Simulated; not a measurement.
# Sc5RhTe2, PBEsol: a self-consistent calculation at fixed positions

Program: an electronic-structure code (development build), plane waves with its own PAW datasets. The cell is a crystal's, with a point defect. It was generated, and needn't be a real material.

## Input

Lengths are in Å, energies in eV and positions fractional. Keys for the starting density, mixing and convergence are left out.

```yaml
crystal:
  lattice:
    - [3.515935, 6.497282, -0.035848]
    - [-4.103656, 6.836603, -0.043401]
    - [0.003756, -0.022752, 3.851215]
  atoms:
    - { symbol: Sc, position: [0.759271, 0.987358, 0.007913] }
    - { symbol: Sc, position: [0.999964, 0.227761, 0.039598] }
    - { symbol: Sc, position: [0.671923, 0.390035, 0.507059] }
    - { symbol: Sc, position: [0.370463, 0.007984, 0.479177] }
    - { symbol: Sc, position: [0.97819, 0.6241, 0.450706] }
    - { symbol: Rh, position: [0.017344, 0.999567, 0.496487] }
    - { symbol: Te, position: [0.336669, 0.301182, 0.026394] }
    - { symbol: Te, position: [0.687922, 0.673797, 0.000468] }
kpoints:
  mp_grid: { grid: [3, 3, 5], shift: [0.5, 0.5, 0.0] }
magnetization:
  spin_polarized: false
scf:
  occupations: { method: fermi_dirac }
  lower_state_search: "off"
hamiltonian:
  pseudopotentials: { kind: paw }
  xc: pbesol
basis:
  ecutwfc: 420
```

## Result

- Free energy: -30702.9454 eV per cell, -3837.8682 eV per atom (its zero depends on the PAW datasets)
- Energy extrapolated to zero smearing: -30702.8086 eV per cell
- Valence electrons: 104
- k-points at the start of the run: 23
- Spin: not polarised

Electrons near each atom are the smooth valence density's integral over a sphere (radii in Å: Sc 1.40, Rh 1.40, Te 1.40). The spheres may overlap, only waves up to 11 Å⁻¹ are summed, and the values aren't ionic charges.

| Atom | Electrons |
|---|---|
| Sc 1 | 9.63 |
| Sc 2 | 9.85 |
| Sc 3 | 9.51 |
| Sc 4 | 9.58 |
| Sc 5 | 9.57 |
| Rh 6 | 16.29 |
| Te 7 | 14.26 |
| Te 8 | 14.34 |

Long-wave Fourier components of the smooth valence density, as its integral over the cell times exp(-iG·r), in electrons:

| h k l | d, Å | Re | Im |
|---|---|---|---|
| 0 1 0 | 6.863 | 10.9 | -9.52 |
| 1 1 0 | 6.647 | -7.44 | -6.12 |
| 1 0 0 | 6.358 | 11.3 | 11.5 |
| 1 2 0 | 3.984 | 14.5 | -8.94 |
| 0 0 1 | 3.851 | 2.42 | -7.48 |
| 1 -1 0 | 3.799 | 25.7 | -8.92 |
| 2 1 0 | 3.688 | 19.9 | 6.75 |
| 0 2 0 | 3.431 | 5.78 | -3.95 |
| 0 1 -1 | 3.369 | -7.21 | -6.45 |
| 1 1 -1 | 3.349 | -20.6 | 1.54 |
| 0 1 1 | 3.348 | -10.4 | -6.30 |
| 2 2 0 | 3.324 | 1.73 | -9.30 |
| 1 1 1 | 3.315 | -19.2 | 8.04 |
| 1 0 -1 | 3.301 | -10.5 | 9.41 |

This state isn't known to be the ground state.
